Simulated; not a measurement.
# S8Pr4Mn2, PBE: a self-consistent calculation at fixed positions

Program: an electronic-structure code (development build), plane waves with its own PAW datasets. The cell is a known structure type with other elements put in, then strained and with its atoms displaced. It was generated, and needn't be a real material.

## Input

Lengths are in Å, energies in eV and positions fractional. Keys for the starting density, mixing and convergence are left out.

```yaml
crystal:
  lattice:
    - [-0.229521, 5.759469, 5.835343]
    - [5.464301, -0.045299, 5.651121]
    - [5.372739, 5.483686, 0.046263]
  atoms:
    - { symbol: S, position: [0.227238, 0.275086, 0.248433] }
    - { symbol: S, position: [0.233596, 0.737013, 0.766388] }
    - { symbol: S, position: [0.320444, 0.237428, 0.696528] }
    - { symbol: S, position: [0.752255, 0.252703, 0.699026] }
    - { symbol: S, position: [0.704548, 0.310582, 0.229398] }
    - { symbol: S, position: [0.780941, 0.771343, 0.723441] }
    - { symbol: S, position: [0.252727, 0.716173, 0.26397] }
    - { symbol: S, position: [0.754785, 0.721613, 0.29409] }
    - { symbol: Pr, position: [0.491695, 0.504794, 0.559549] }
    - { symbol: Pr, position: [0.004112, 0.494814, 0.486588] }
    - { symbol: Pr, position: [0.516038, 0.509021, 0.970223] }
    - { symbol: Pr, position: [0.491335, 0.046052, 0.434771] }
    - { symbol: Mn, position: [0.106812, 0.124671, 0.142698] }
    - { symbol: Mn, position: [0.880087, 0.870308, 0.90444] }
kpoints:
  mp_grid: { grid: [3, 3, 3], shift: [0.5, 0.5, 0.5] }
magnetization:
  spin_polarized: false
scf:
  occupations: { method: fermi_dirac }
  lower_state_search: "off"
hamiltonian:
  pseudopotentials: { kind: paw }
  xc: pbe
basis:
  ecutwfc: 420
```

## Result

- Free energy: -42762.8275 eV per cell, -3054.4877 eV per atom (its zero depends on the PAW datasets)
- Energy extrapolated to zero smearing: -42761.7644 eV per cell
- Valence electrons: 130
- k-points at the start of the run: 14
- Spin: not polarised

Electrons near each atom are the smooth valence density's integral over a sphere (radii in Å: S 1.32, Pr 1.40, Mn 1.40). The spheres may overlap, only waves up to 11 Å⁻¹ are summed, and the values aren't ionic charges.

| Atom | Electrons |
|---|---|
| S 1 | 5.50 |
| S 2 | 5.44 |
| S 3 | 5.41 |
| S 4 | 5.48 |
| S 5 | 5.39 |
| S 6 | 5.24 |
| S 7 | 5.31 |
| S 8 | 5.49 |
| Pr 9 | 10.72 |
| Pr 10 | 10.56 |
| Pr 11 | 10.49 |
| Pr 12 | 10.53 |
| Mn 13 | 13.85 |
| Mn 14 | 14.11 |

Long-wave Fourier components of the smooth valence density, as its integral over the cell times exp(-iG·r), in electrons:

| h k l | d, Å | Re | Im |
|---|---|---|---|
| 1 0 0 | 6.768 | -1.75 | 0.78 |
| 0 1 0 | 6.484 | -6.52 | -1.87 |
| 1 1 1 | 6.405 | 2.55 | 7.98 |
| 0 0 1 | 6.340 | -4.44 | -2.56 |
| 1 1 0 | 5.715 | 2.17 | 4.95 |
| 1 0 1 | 5.634 | 1.01 | -2.06 |
| 0 1 1 | 5.525 | -0.56 | 0.19 |
| 2 1 1 | 4.094 | -23.7 | 0.23 |
| 1 -1 0 | 4.062 | 24.5 | -4.93 |
| 1 0 -1 | 4.019 | 23.5 | 6.64 |
| 0 1 -1 | 3.935 | 25.1 | 9.36 |
| 1 2 1 | 3.928 | -24.3 | -2.06 |
| 1 1 2 | 3.838 | -23.1 | -6.51 |
| 2 1 0 | 3.511 | -25.3 | -1.65 |

This state isn't known to be the ground state.
